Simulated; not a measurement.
# NaBiH3, PBE: a self-consistent calculation at fixed positions

Program: an electronic-structure code (development build), plane waves with its own PAW datasets. The cell is a known structure type with other elements put in, at an estimated volume. It was generated, and needn't be a real material.

## Input

Lengths are in Å, energies in eV and positions fractional. Keys for the starting density, mixing and convergence are left out.

```yaml
crystal:
  lattice:
    - [3.795444, 0.0, 0.0]
    - [0.0, 3.795444, 0.0]
    - [0.0, 0.0, 3.795444]
  atoms:
    - { symbol: Na, position: [0.5, 0.5, 0.5] }
    - { symbol: Bi, position: [0.0, 0.0, 0.0] }
    - { symbol: H, position: [0.0, 0.0, 0.5] }
    - { symbol: H, position: [0.5, 0.0, 0.0] }
    - { symbol: H, position: [0.0, 0.5, 0.0] }
kpoints:
  mp_grid: { grid: [5, 5, 5], shift: [0.0, 0.0, 0.0] }
magnetization:
  spin_polarized: false
scf:
  occupations: { method: gaussian, width: 0.0873 }
  lower_state_search: "off"
hamiltonian:
  pseudopotentials: { kind: paw }
  xc: pbe
basis:
  ecutwfc: 420
```

## Result

- Free energy: -13926.5601 eV per cell, -2785.3120 eV per atom (its zero depends on the PAW datasets)
- Energy extrapolated to zero smearing: -13926.5572 eV per cell
- Valence electrons: 27
- k-points at the start of the run: 10
- Spin: not polarised

Electrons near each atom are the smooth valence density's integral over a sphere (radii in Å: Na 1.40, Bi 1.40, H 0.66). The spheres may overlap, only waves up to 11 Å⁻¹ are summed, and the values aren't ionic charges.

| Atom | Electrons |
|---|---|
| Na 1 | 8.29 |
| Bi 2 | 13.38 |
| H 3 | 0.71 |
| H 4 | 0.71 |
| H 5 | 0.71 |

Long-wave Fourier components of the smooth valence density, as its integral over the cell times exp(-iG·r), in electrons:

| h k l | d, Å | Re | Im |
|---|---|---|---|
| 0 0 1 | 3.795 | 3.49 | 0.00 |
| 0 1 0 | 3.795 | 3.49 | 0.00 |
| 1 0 0 | 3.795 | 3.49 | 0.00 |
| 0 1 1 | 2.684 | 12.6 | 0.00 |
| 0 1 -1 | 2.684 | 12.6 | 0.00 |
| 1 0 1 | 2.684 | 12.6 | 0.00 |
| 1 0 -1 | 2.684 | 12.6 | 0.00 |
| 1 1 0 | 2.684 | 12.6 | 0.00 |
| 1 -1 0 | 2.684 | 12.6 | 0.00 |
| 1 1 1 | 2.191 | -2.11 | 0.00 |
| 1 1 -1 | 2.191 | -2.11 | 0.00 |
| 1 -1 1 | 2.191 | -2.11 | 0.00 |
| 1 -1 -1 | 2.191 | -2.11 | 0.00 |
| 0 0 2 | 1.898 | 10.3 | 0.00 |

This state isn't known to be the ground state.
